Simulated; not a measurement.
# Ga2Ru4Tl2, a composed functional: a self-consistent calculation at fixed positions

Program: an electronic-structure code (development build), plane waves with its own PAW datasets. The cell is a known structure type with other elements put in, at an estimated volume. It was generated, and needn't be a real material.

## Input

Lengths are in Å, energies in eV and positions fractional. Keys for the starting density, mixing and convergence are left out.

```yaml
crystal:
  lattice:
    - [0.0, 0.0, 5.8849237]
    - [3.61282016, -3.61282016, 2.94246185]
    - [3.61282016, 3.61282016, -2.94246185]
  atoms:
    - { symbol: Ga, position: [0.75, 0.5, 0.5] }
    - { symbol: Ga, position: [0.25, 0.5, 0.5] }
    - { symbol: Ru, position: [0.67, 0.5, 0.84] }
    - { symbol: Ru, position: [0.17, 0.16, 0.5] }
    - { symbol: Ru, position: [0.33, 0.5, 0.16] }
    - { symbol: Ru, position: [0.83, 0.84, 0.5] }
    - { symbol: Tl, position: [0.25, 0.0, 0.0] }
    - { symbol: Tl, position: [0.75, 0.0, 0.0] }
kpoints:
  mp_grid: { grid: [4, 4, 4], shift: [0.0, 0.5, 0.5] }
magnetization:
  spin_polarized: false
scf:
  occupations: { method: gaussian, width: 0.0929 }
  lower_state_search: "off"
hamiltonian:
  pseudopotentials: { kind: paw }
  xc: { exchange: { slater: 0.73, rpbe: 0.27 }, correlation: pbesol }
basis:
  ecutwfc: 420
```

## Result

- Free energy: -52825.8189 eV per cell, -6603.2274 eV per atom (its zero depends on the PAW datasets)
- Energy extrapolated to zero smearing: -52825.7858 eV per cell
- Valence electrons: 116
- k-points at the start of the run: 11
- Spin: not polarised

Electrons near each atom are the smooth valence density's integral over a sphere (radii in Å: Ga 1.40, Ru 1.40, Tl 1.40). The spheres may overlap, only waves up to 11 Å⁻¹ are summed, and the values aren't ionic charges.

| Atom | Electrons |
|---|---|
| Ga 1 | 12.96 |
| Ga 2 | 12.96 |
| Ru 3 | 15.01 |
| Ru 4 | 15.01 |
| Ru 5 | 15.01 |
| Ru 6 | 15.01 |
| Tl 7 | 11.31 |
| Tl 8 | 11.31 |

Long-wave Fourier components of the smooth valence density, as its integral over the cell times exp(-iG·r), in electrons:

| h k l | d, Å | Re | Im |
|---|---|---|---|
| 0 0 1 | 5.109 | -14.5 | 0.00 |
| 0 1 0 | 5.109 | -14.5 | 0.00 |
| 0 1 1 | 3.613 | 12.5 | 0.00 |
| 0 1 -1 | 3.613 | 12.5 | 0.00 |
| 2 1 -1 | 2.942 | 6.42 | 0.00 |
| 1 0 1 | 2.833 | -27.0 | 0.00 |
| 1 0 -2 | 2.833 | 27.0 | 0.00 |
| 1 1 1 | 2.833 | 27.0 | 0.00 |
| 1 1 -2 | 2.833 | -27.0 | 0.00 |
| 1 2 0 | 2.833 | -27.0 | 0.00 |
| 1 2 -1 | 2.833 | 27.0 | 0.00 |
| 1 -1 0 | 2.833 | 27.0 | 0.00 |
| 1 -1 -1 | 2.833 | -27.0 | 0.00 |
| 0 0 2 | 2.555 | 37.0 | 0.00 |

This state isn't known to be the ground state.
